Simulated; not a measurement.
# Co2O2Br2, PBE: a self-consistent calculation at fixed positions

Program: an electronic-structure code (development build), plane waves with its own PAW datasets. The cell is a known structure type with other elements put in, at an estimated volume. It was generated, and needn't be a real material.

## Input

Lengths are in Å, energies in eV and positions fractional. Keys for the starting density, mixing and convergence are left out.

```yaml
crystal:
  lattice:
    - [3.721041, 0.0, 0.0]
    - [0.0, 3.331687, 0.0]
    - [0.0, 0.0, 8.304575]
  atoms:
    - { symbol: Co, position: [0.25, 0.25, 0.104], spin: 3, spin_axis: [0.44721, 0.0, 0.89443] }
    - { symbol: Co, position: [0.75, 0.75, 0.896], spin: 3, spin_axis: [0.44721, 0.0, -0.89443] }
    - { symbol: O, position: [0.25, 0.75, 0.963] }
    - { symbol: O, position: [0.75, 0.25, 0.037] }
    - { symbol: Br, position: [0.25, 0.75, 0.328] }
    - { symbol: Br, position: [0.75, 0.25, 0.672] }
kpoints:
  mp_grid: { grid: [5, 5, 2], shift: [0.0, 0.0, 0.5] }
magnetization:
  noncollinear: true
  spin_orbit: false
scf:
  occupations: { method: fermi_dirac, width: 0.1166 }
hamiltonian:
  pseudopotentials: { kind: paw }
  xc: pbe
basis:
  ecutwfc: 420
```

## Result

- Free energy: -16952.0444 eV per cell, -2825.3407 eV per atom (its zero depends on the PAW datasets)
- Energy extrapolated to zero smearing: -16951.9449 eV per cell
- Valence electrons: 60
- k-points at the start of the run: 9
- Spin: spinor wavefunctions
- Total spin moment of the cell: about (0.3, 0.0, 0.0) μB

Electrons near each atom are the smooth valence density's integral over a sphere (radii in Å: Co 1.39, O 0.95, Br 1.40). The spheres may overlap, only waves up to 11 Å⁻¹ are summed, and the values aren't ionic charges. The spin moments are the program's own, under a smooth weight round each atom that overlaps its neighbours', so an atom can show some of a neighbour's spin and they needn't add up to the total.

| Atom | Electrons | Spin moment (x, y, z), μB |
|---|---|---|
| Co 1 | 16.95 | 0.17, 0.00, 0.00 |
| Co 2 | 16.95 | 0.17, 0.00, 0.00 |
| O 3 | 5.62 | 0.01, 0.00, 0.00 |
| O 4 | 5.62 | 0.01, 0.00, 0.00 |
| Br 5 | 6.03 | 0.00, 0.00, 0.00 |
| Br 6 | 6.03 | 0.00, 0.00, 0.00 |

Long-wave Fourier components of the smooth valence density, as its integral over the cell times exp(-iG·r), in electrons:

| h k l | d, Å | Re | Im |
|---|---|---|---|
| 0 0 1 | 8.305 | 31.0 | 0.00 |
| 0 0 2 | 4.152 | 11.5 | 0.00 |
| 1 0 1 | 3.396 | -19.9 | 0.00 |
| 1 0 -1 | 3.396 | 19.9 | 0.00 |
| 0 1 1 | 3.092 | -12.1 | 0.00 |
| 0 1 -1 | 3.092 | 12.1 | 0.00 |
| 1 0 2 | 2.771 | -15.5 | 0.00 |
| 1 0 -2 | 2.771 | 15.5 | 0.00 |
| 0 0 3 | 2.768 | 2.09 | 0.00 |
| 0 1 2 | 2.599 | -29.3 | 0.00 |
| 0 1 -2 | 2.599 | 29.3 | 0.00 |
| 1 1 0 | 2.482 | -11.2 | 0.00 |
| 1 -1 0 | 2.482 | 11.2 | 0.00 |
| 1 1 1 | 2.378 | -11.7 | 0.00 |

This state isn't known to be the ground state.
